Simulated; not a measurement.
# Pd4Sn2Tm2, r2SCAN +U: a self-consistent calculation at fixed positions

Program: an electronic-structure code (development build), plane waves with its own PAW datasets. The cell matches entry 1538600 of the Crystallography Open Database, at 1.043 times its volume per atom.

## Input

Lengths are in Å, energies in eV and positions fractional. Keys for the starting density, mixing and convergence are left out.

```yaml
crystal:
  lattice:
    - [3.38072148, 6.76144297, 3.38072148]
    - [3.38072148, 0.0, 3.38072148]
    - [-3.38072148, 0.0, 3.38072148]
  atoms:
    - { symbol: Pd, position: [0.25, 0.25, 0.0], spin: 1.0 }
    - { symbol: Pd, position: [0.75, 0.25, 0.5], spin: -1.0 }
    - { symbol: Pd, position: [0.25, 0.75, 0.5], spin: 1.0 }
    - { symbol: Pd, position: [0.75, 0.75, 0.0], spin: -1.0 }
    - { symbol: Sn, position: [0.0, 0.0, 0.0] }
    - { symbol: Sn, position: [0.5, 0.0, 0.5] }
    - { symbol: Tm, position: [0.0, 0.5, 0.5], spin: 2.0 }
    - { symbol: Tm, position: [0.5, 0.5, 0.0], spin: -2.0 }
kpoints:
  mp_grid: { grid: [3, 5, 4], shift: [0.5, 0.0, 0.0] }
magnetization:
  spin_polarized: true
scf:
  occupations: { method: fermi_dirac, width: 0.0229 }
hamiltonian:
  pseudopotentials: { kind: paw }
  xc: r2scan
  hubbard:
    projectors: all-electron-ortho-atomic
    sites:
      - { species: Pd, l: d, u_eff: 3.12 }
      - { species: Tm, l: f, u_eff: 6.64 }
basis:
  ecutwfc: 500
```

## Result

- Free energy: -65868.5708 eV per cell, -8233.5713 eV per atom (its zero depends on the PAW datasets)
- Energy extrapolated to zero smearing: -65868.5668 eV per cell
- Valence electrons: 146
- k-points at the start of the run: 24
- Spin: collinear
- Total spin moment of the cell: about 0.0 μB

Electrons near each atom are the smooth valence density's integral over a sphere (radii in Å: Pd 1.40, Sn 1.40, Tm 1.40). The spheres may overlap, only waves up to 11 Å⁻¹ are summed, and the values aren't ionic charges. The spin moments are the program's own, from other spheres that don't overlap.

| Atom | Electrons | Spin moment, μB |
|---|---|---|
| Pd 1 | 17.37 | 0.00 |
| Pd 2 | 17.37 | 0.00 |
| Pd 3 | 17.37 | 0.00 |
| Pd 4 | 17.37 | 0.00 |
| Sn 5 | 12.26 | -0.01 |
| Sn 6 | 12.26 | 0.01 |
| Tm 7 | 20.74 | 2.03 |
| Tm 8 | 20.74 | -2.03 |

Long-wave Fourier components of the smooth valence density, as its integral over the cell times exp(-iG·r), in electrons:

| h k l | d, Å | Re | Im |
|---|---|---|---|
| 0 1 0 | 3.904 | -15.7 | 0.00 |
| 1 0 1 | 3.904 | -15.6 | 0.00 |
| 1 0 -1 | 3.904 | -15.6 | 0.00 |
| 2 1 0 | 3.904 | -15.7 | 0.00 |
| 2 0 0 | 3.381 | -0.14 | 0.00 |
| 1 1 1 | 3.381 | -0.13 | 0.00 |
| 1 1 -1 | 3.381 | -0.13 | 0.00 |
| 1 -1 1 | 2.390 | 77.2 | 0.00 |
| 1 -1 -1 | 2.390 | 77.2 | 0.00 |
| 3 1 1 | 2.390 | 77.2 | 0.00 |
| 3 1 -1 | 2.390 | 77.2 | 0.00 |
| 0 0 2 | 2.390 | 77.2 | 0.00 |
| 2 2 0 | 2.390 | 77.2 | 0.00 |
| 2 -1 0 | 2.039 | -12.6 | 0.00 |

This state isn't known to be the ground state. An open f shell has many self-consistent states, and a run often ends in a higher one.
